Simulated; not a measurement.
# Ag2Ga2S4, a composed functional: a self-consistent calculation at fixed positions

Program: an electronic-structure code (development build), plane waves with its own PAW datasets. The cell matches entry 9009931 of the Crystallography Open Database, at 1.021 times its volume per atom.

## Input

Lengths are in Å, energies in eV and positions fractional. Keys for the starting density, mixing and convergence are left out.

```yaml
crystal:
  lattice:
    - [-2.89718514, 2.89718514, 5.18361505]
    - [2.89718514, -2.89718514, 5.18361505]
    - [2.89718514, 2.89718514, -5.18361505]
  atoms:
    - { symbol: Ag, position: [0.0, 0.0, 0.0] }
    - { symbol: Ag, position: [0.75, 0.25, 0.5] }
    - { symbol: Ga, position: [0.5, 0.5, 0.0] }
    - { symbol: Ga, position: [0.25, 0.75, 0.5] }
    - { symbol: S, position: [0.375, 0.429, 0.554] }
    - { symbol: S, position: [0.571, 0.125, 0.946] }
    - { symbol: S, position: [0.875, 0.821, 0.446] }
    - { symbol: S, position: [0.179, 0.625, 0.054] }
kpoints:
  mp_grid: { grid: [4, 4, 5], shift: [0.5, 0.5, 0.5] }
magnetization:
  spin_polarized: false
scf:
  occupations: { method: methfessel_paxton, width: 0.0107 }
  lower_state_search: "off"
hamiltonian:
  pseudopotentials: { kind: paw }
  xc: { exchange: { rpw86: 0.49, pbe: 0.51 }, correlation: pbe }
basis:
  ecutwfc: 420
```

## Result

- Free energy: -26462.2469 eV per cell, -3307.7809 eV per atom (its zero depends on the PAW datasets)
- Energy extrapolated to zero smearing: -26462.2469 eV per cell
- Valence electrons: 88
- k-points at the start of the run: 26
- Spin: not polarised

Electrons near each atom are the smooth valence density's integral over a sphere (radii in Å: Ag 1.40, Ga 1.40, S 1.32). The spheres may overlap, only waves up to 11 Å⁻¹ are summed, and the values aren't ionic charges.

| Atom | Electrons |
|---|---|
| Ag 1 | 17.95 |
| Ag 2 | 17.95 |
| Ga 3 | 12.44 |
| Ga 4 | 12.44 |
| S 5 | 5.44 |
| S 6 | 5.44 |
| S 7 | 5.44 |
| S 8 | 5.44 |

Long-wave Fourier components of the smooth valence density, as its integral over the cell times exp(-iG·r), in electrons:

| h k l | d, Å | Re | Im |
|---|---|---|---|
| 0 1 0 | 5.058 | 3.05 | -3.05 |
| 0 1 -1 | 5.058 | 3.05 | 3.05 |
| 1 0 0 | 5.058 | 3.05 | 3.05 |
| 1 0 -1 | 5.058 | 3.05 | -3.05 |
| 0 2 -1 | 3.214 | 45.1 | -11.1 |
| 1 1 0 | 3.214 | 45.1 | 11.1 |
| 1 1 -2 | 3.214 | 45.1 | 11.1 |
| 2 0 -1 | 3.214 | 45.1 | -11.1 |
| 1 2 -2 | 2.968 | 4.88 | -4.88 |
| 1 2 -1 | 2.968 | 4.88 | 4.88 |
| 2 1 -2 | 2.968 | 4.88 | 4.88 |
| 2 1 -1 | 2.968 | 4.88 | -4.88 |
| 1 -1 1 | 2.897 | 33.6 | 0.00 |
| 1 -1 -1 | 2.897 | 33.6 | 0.00 |

This state isn't known to be the ground state.
